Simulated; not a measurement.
# Cd2C2O6, PBE: a self-consistent calculation at fixed positions

Program: an electronic-structure code (development build), plane waves with its own PAW datasets. The cell is strained, with displaced atoms. It was generated, and needn't be a real material.

## Input

Lengths are in Å, energies in eV and positions fractional. Keys for the starting density, mixing and convergence are left out.

```yaml
crystal:
  lattice:
    - [2.5189, 4.242285, -0.06871]
    - [-2.420744, 4.185614, 0.005471]
    - [-0.114607, -2.8496, 5.551131]
  atoms:
    - { symbol: Cd, position: [0.988245, 0.009102, 0.998106] }
    - { symbol: Cd, position: [0.494722, 0.495687, 0.492494] }
    - { symbol: C, position: [0.252519, 0.253431, 0.748718] }
    - { symbol: C, position: [0.751054, 0.748435, 0.253644] }
    - { symbol: O, position: [0.502168, 0.995265, 0.750863] }
    - { symbol: O, position: [0.247733, 0.506376, 0.748573] }
    - { symbol: O, position: [0.979871, 0.262665, 0.757498] }
    - { symbol: O, position: [0.496925, 0.995369, 0.246995] }
    - { symbol: O, position: [0.748138, 0.490738, 0.248412] }
    - { symbol: O, position: [0.013394, 0.742181, 0.253789] }
kpoints:
  mp_grid: { grid: [4, 5, 3], shift: [0.5, 0.0, 0.5] }
magnetization:
  spin_polarized: false
scf:
  occupations: { method: fermi_dirac }
  lower_state_search: "off"
hamiltonian:
  pseudopotentials: { kind: paw }
  xc: pbe
basis:
  ecutwfc: 420
```

## Result

- Free energy: -20413.5281 eV per cell, -2041.3528 eV per atom (its zero depends on the PAW datasets)
- Energy extrapolated to zero smearing: -20413.5281 eV per cell
- Valence electrons: 84
- k-points at the start of the run: 30
- Spin: not polarised

Electrons near each atom are the smooth valence density's integral over a sphere (radii in Å: Cd 1.40, C 1.06, O 0.95). The spheres may overlap, only waves up to 11 Å⁻¹ are summed, and the values aren't ionic charges.

| Atom | Electrons |
|---|---|
| Cd 1 | 18.62 |
| Cd 2 | 18.63 |
| C 3 | 6.20 |
| C 4 | 6.39 |
| O 5 | 6.01 |
| O 6 | 6.07 |
| O 7 | 5.88 |
| O 8 | 6.04 |
| O 9 | 6.04 |
| O 10 | 5.98 |

Long-wave Fourier components of the smooth valence density, as its integral over the cell times exp(-iG·r), in electrons:

| h k l | d, Å | Re | Im |
|---|---|---|---|
| 0 0 1 | 5.528 | 0.19 | -0.61 |
| 1 0 0 | 4.132 | -0.08 | 0.85 |
| 0 1 0 | 4.106 | -0.76 | -1.12 |
| 1 1 -1 | 4.097 | 0.20 | -0.44 |
| 1 0 -1 | 3.872 | 16.8 | 0.78 |
| 1 1 0 | 3.734 | 16.3 | 0.92 |
| 0 1 -1 | 3.732 | 16.0 | -1.56 |
| 0 1 1 | 2.984 | 39.2 | -0.12 |
| 1 1 -2 | 2.976 | 38.6 | -0.43 |
| 1 0 1 | 2.937 | 38.1 | 2.33 |
| 0 0 2 | 2.764 | -3.81 | 1.88 |
| 1 0 -2 | 2.670 | 0.24 | 0.53 |
| 1 1 1 | 2.588 | -0.23 | -1.46 |
| 0 1 -2 | 2.584 | 0.48 | -0.37 |

This state isn't known to be the ground state.
